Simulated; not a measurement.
# Cs2PtH6, revPBE0: a self-consistent calculation at fixed positions

Program: an electronic-structure code (development build), plane waves with its own PAW datasets. The cell is a known structure type with other elements put in, at an estimated volume. It was generated, and needn't be a real material.

## Input

Lengths are in Å, energies in eV and positions fractional. Keys for the starting density, mixing and convergence are left out.

```yaml
crystal:
  lattice:
    - [0.0, 4.055193, 4.055193]
    - [4.055193, 0.0, 4.055193]
    - [4.055193, 4.055193, 0.0]
  atoms:
    - { symbol: Cs, position: [0.25, 0.25, 0.25] }
    - { symbol: Cs, position: [0.75, 0.75, 0.75] }
    - { symbol: Pt, position: [0.0, 0.0, 0.0] }
    - { symbol: H, position: [0.76, 0.24, 0.24] }
    - { symbol: H, position: [0.24, 0.76, 0.24] }
    - { symbol: H, position: [0.24, 0.76, 0.76] }
    - { symbol: H, position: [0.76, 0.24, 0.76] }
    - { symbol: H, position: [0.24, 0.24, 0.76] }
    - { symbol: H, position: [0.76, 0.76, 0.24] }
kpoints:
  mp_grid: { grid: [2, 2, 2], shift: [0, 0, 0] }
magnetization:
  spin_polarized: false
scf:
  occupations: { method: fermi_dirac, width: 0.1462 }
hamiltonian:
  pseudopotentials: { kind: paw }
  xc: revpbe0
basis:
  ecutwfc: 420
```

## Result

The hybrid ran on the mesh above. Its free energy and density were then corrected to a 4×4×4 mesh, by adding the change that a revPBE run showed between the two meshes.

- Free energy: -23984.6288 eV per cell, -2664.9588 eV per atom (its zero depends on the PAW datasets)
- Valence electrons: 42
- k-points at the start of the run: 3
- Spin: not polarised

Electrons near each atom are the smooth valence density's integral over a sphere (radii in Å: Cs 1.40, Pt 1.40, H 0.66). The spheres may overlap, only waves up to 11 Å⁻¹ are summed, and the values aren't ionic charges.

| Atom | Electrons |
|---|---|
| Cs 1 | 6.76 |
| Cs 2 | 6.76 |
| Pt 3 | 16.82 |
| H 4 | 0.60 |
| H 5 | 0.60 |
| H 6 | 0.60 |
| H 7 | 0.60 |
| H 8 | 0.60 |
| H 9 | 0.60 |

Long-wave Fourier components of the smooth valence density, as its integral over the cell times exp(-iG·r), in electrons:

| h k l | d, Å | Re | Im |
|---|---|---|---|
| 0 0 1 | 4.683 | 14.8 | 0.00 |
| 0 1 0 | 4.683 | 14.8 | 0.00 |
| 1 0 0 | 4.683 | 14.8 | 0.00 |
| 1 1 1 | 4.683 | 14.8 | 0.00 |
| 0 1 1 | 4.055 | 5.50 | 0.00 |
| 1 0 1 | 4.055 | 5.50 | 0.00 |
| 1 1 0 | 4.055 | 5.50 | 0.00 |
| 0 1 -1 | 2.868 | 14.3 | 0.00 |
| 1 0 -1 | 2.868 | 14.3 | 0.00 |
| 1 1 2 | 2.868 | 14.3 | 0.00 |
| 1 2 1 | 2.868 | 14.3 | 0.00 |
| 1 -1 0 | 2.868 | 14.3 | 0.00 |
| 2 1 1 | 2.868 | 14.3 | 0.00 |
| 0 1 2 | 2.445 | 8.38 | 0.00 |

This state isn't known to be the ground state.
